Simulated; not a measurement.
# Pb2, a composed functional: a self-consistent calculation at fixed positions

Program: an electronic-structure code (development build), plane waves with its own PAW datasets. The system is an isolated atom, molecule or cluster in a periodic box.

## Input

Lengths are in Å, energies in eV and positions fractional. Keys for the starting density, mixing and convergence are left out.

```yaml
crystal:
  lattice:
    - [10.180652, 0.0, 0.0]
    - [0.0, 13.212596, 0.0]
    - [0.0, 0.0, 10.784102]
  atoms:
    - { symbol: Pb, position: [0.97242, 0.040993, 0.514336] }
    - { symbol: Pb, position: [0.940282, 0.279659, 0.586644] }
kpoints:
  mp_grid: { grid: [1, 1, 1], shift: [0.0, 0.0, 0.0] }
magnetization:
  spin_polarized: false
scf:
  occupations: { method: fermi_dirac }
  lower_state_search: "off"
hamiltonian:
  pseudopotentials: { kind: paw }
  xc: { exchange: rpw86, correlation: lyp }
basis:
  ecutwfc: 420
```

## Result

- Free energy: -23947.6239 eV per cell, -11973.8120 eV per atom (its zero depends on the PAW datasets)
- Energy extrapolated to zero smearing: -23947.4605 eV per cell
- Valence electrons: 28
- k-points at the start of the run: 1
- Spin: not polarised

Electrons near each atom are the smooth valence density's integral over a sphere (radii in Å: Pb 1.40). The spheres may overlap, only waves up to 11 Å⁻¹ are summed, and the values aren't ionic charges.

| Atom | Electrons |
|---|---|
| Pb 1 | 11.84 |
| Pb 2 | 11.84 |

Long-wave Fourier components of the smooth valence density, as its integral over the cell times exp(-iG·r), in electrons:

| h k l | d, Å | Re | Im |
|---|---|---|---|
| 0 1 0 | 13.213 | 10.5 | -16.6 |
| 0 0 1 | 10.784 | -24.4 | 8.00 |
| 1 0 0 | 10.181 | 25.0 | 7.05 |
| 0 1 1 | 8.354 | -3.45 | 13.7 |
| 0 1 -1 | 8.354 | -16.9 | 14.0 |
| 1 1 0 | 8.064 | 14.9 | -13.4 |
| 1 -1 0 | 8.064 | 4.72 | 15.9 |
| 1 0 1 | 7.403 | -24.5 | 1.05 |
| 1 0 -1 | 7.403 | -19.4 | -13.0 |
| 0 2 0 | 6.606 | -0.77 | -1.61 |
| 1 1 1 | 6.458 | -7.56 | 13.2 |
| 1 1 -1 | 6.458 | -19.9 | 8.77 |
| 1 -1 1 | 6.458 | -11.0 | -15.9 |
| 1 -1 -1 | 6.458 | 0.32 | -11.2 |

This state isn't known to be the ground state.
